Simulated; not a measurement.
# Ca2IAu3Ge4, r2SCAN: a self-consistent calculation at fixed positions

Program: an electronic-structure code (development build), plane waves with its own PAW datasets. The cell is a crystal's, with a point defect. It was generated, and needn't be a real material.

## Input

Lengths are in Å, energies in eV and positions fractional. Keys for the starting density, mixing and convergence are left out.

```yaml
crystal:
  lattice:
    - [-2.131849, 6.710969, 5.250158]
    - [4.449742, 0.020701, 0.053672]
    - [2.17325, 2.248512, -5.247198]
  atoms:
    - { symbol: Ca, position: [0.999827, 0.985921, 0.987074] }
    - { symbol: Ca, position: [0.496762, 0.001951, 0.492677] }
    - { symbol: I, position: [0.370456, 0.240577, 0.867062] }
    - { symbol: Au, position: [0.876137, 0.256833, 0.376845] }
    - { symbol: Au, position: [0.129968, 0.769638, 0.625372] }
    - { symbol: Au, position: [0.630134, 0.742494, 0.124452] }
    - { symbol: Ge, position: [0.192647, 0.361984, 0.435225] }
    - { symbol: Ge, position: [0.683319, 0.363264, 0.930432] }
    - { symbol: Ge, position: [0.307721, 0.633264, 0.056995] }
    - { symbol: Ge, position: [0.806146, 0.637386, 0.568707] }
kpoints:
  mp_grid: { grid: [3, 4, 3], shift: [0.5, 0.5, 0.5] }
magnetization:
  spin_polarized: false
scf:
  occupations: { method: fermi_dirac }
  lower_state_search: "off"
hamiltonian:
  pseudopotentials: { kind: paw }
  xc: r2scan
basis:
  ecutwfc: 500
```

## Result

- Free energy: -67873.0608 eV per cell, -6787.3061 eV per atom (its zero depends on the PAW datasets)
- Energy extrapolated to zero smearing: -67873.0040 eV per cell
- Valence electrons: 150
- k-points at the start of the run: 18
- Spin: not polarised

Electrons near each atom are the smooth valence density's integral over a sphere (radii in Å: Ca 1.40, I 1.40, Au 1.40, Ge 1.40). The spheres may overlap, only waves up to 11 Å⁻¹ are summed, and the values aren't ionic charges.

| Atom | Electrons |
|---|---|
| Ca 1 | 8.30 |
| Ca 2 | 8.31 |
| I 3 | 15.38 |
| Au 4 | 17.96 |
| Au 5 | 18.05 |
| Au 6 | 18.03 |
| Ge 7 | 13.16 |
| Ge 8 | 13.11 |
| Ge 9 | 13.17 |
| Ge 10 | 13.04 |

Long-wave Fourier components of the smooth valence density, as its integral over the cell times exp(-iG·r), in electrons:

| h k l | d, Å | Re | Im |
|---|---|---|---|
| 1 0 0 | 8.248 | 1.12 | 0.74 |
| 0 0 1 | 5.530 | -1.95 | 0.62 |
| 1 0 -1 | 5.274 | -44.8 | 0.46 |
| 0 1 0 | 4.134 | -14.5 | 2.38 |
| 2 0 0 | 4.124 | -21.5 | -2.79 |
| 1 0 1 | 4.122 | -16.3 | 2.24 |
| 1 -1 -1 | 4.064 | -21.7 | 0.92 |
| 1 -1 0 | 3.916 | 0.60 | -1.79 |
| 0 1 1 | 3.914 | -2.63 | 5.38 |
| 2 0 -1 | 3.818 | -0.89 | -1.79 |
| 1 1 0 | 3.509 | 1.79 | -3.05 |
| 2 -1 -1 | 3.426 | 1.57 | -0.18 |
| 1 1 1 | 3.171 | 3.99 | 3.75 |
| 2 -1 0 | 3.142 | 3.78 | 1.10 |

This state isn't known to be the ground state.
